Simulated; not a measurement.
# Ga2Ge2Li2, PBE: a self-consistent calculation at fixed positions

Program: an electronic-structure code (development build), plane waves with its own PAW datasets. The cell is strained, with displaced atoms. It was generated, and needn't be a real material.

## Input

Lengths are in Å, energies in eV and positions fractional. Keys for the starting density, mixing and convergence are left out.

```yaml
crystal:
  lattice:
    - [4.14758, 0.00295, 0.004399]
    - [-2.071236, 3.589061, -0.009801]
    - [0.007146, -0.014262, 6.71562]
  atoms:
    - { symbol: Ga, position: [0.293439, 0.552594, 0.058771] }
    - { symbol: Ga, position: [0.680063, 0.356114, 0.576593] }
    - { symbol: Ge, position: [0.30128, 0.723468, 0.415508] }
    - { symbol: Ge, position: [0.697119, 0.346349, 0.950702] }
    - { symbol: Li, position: [0.005242, 0.038498, 0.239013] }
    - { symbol: Li, position: [0.988132, 0.036233, 0.746668] }
kpoints:
  mp_grid: { grid: [5, 5, 3], shift: [0.0, 0.0, 0.0] }
magnetization:
  spin_polarized: false
scf:
  occupations: { method: gaussian, width: 0.0249 }
  lower_state_search: "off"
hamiltonian:
  pseudopotentials: { kind: paw }
  xc: pbe
basis:
  ecutwfc: 420
```

## Result

- Free energy: -16565.5561 eV per cell, -2760.9260 eV per atom (its zero depends on the PAW datasets)
- Energy extrapolated to zero smearing: -16565.5557 eV per cell
- Valence electrons: 60
- k-points at the start of the run: 38
- Spin: not polarised

Electrons near each atom are the smooth valence density's integral over a sphere (radii in Å: Ga 1.40, Ge 1.40, Li 1.40). The spheres may overlap, only waves up to 11 Å⁻¹ are summed, and the values aren't ionic charges.

| Atom | Electrons |
|---|---|
| Ga 1 | 12.36 |
| Ga 2 | 12.18 |
| Ge 3 | 13.09 |
| Ge 4 | 13.23 |
| Li 5 | 2.94 |
| Li 6 | 2.79 |

Long-wave Fourier components of the smooth valence density, as the integral over the cell of the density times exp(-iG·r), in electrons:

| h k l | d, Å | Re | Im |
|---|---|---|---|
| 0 0 1 | 6.716 | 1.81 | -1.37 |
| 1 0 0 | 3.594 | -9.72 | -0.54 |
| 0 1 0 | 3.591 | -19.4 | -3.80 |
| 1 -1 0 | 3.589 | -16.8 | -1.50 |
| 0 0 2 | 3.358 | 22.2 | 0.27 |
| 0 1 -1 | 3.172 | -19.0 | -6.68 |
| 1 -1 1 | 3.171 | 17.2 | 5.25 |
| 1 0 -1 | 3.169 | 16.0 | 1.62 |
| 1 0 1 | 3.168 | -14.2 | 0.94 |
| 0 1 1 | 3.161 | 4.94 | -7.39 |
| 1 -1 -1 | 3.160 | -6.60 | 3.55 |
| 0 1 -2 | 2.458 | -9.45 | -7.46 |
| 1 -1 2 | 2.457 | -13.1 | -9.17 |
| 1 0 -2 | 2.454 | -13.4 | 0.99 |

This state isn't known to be the ground state.
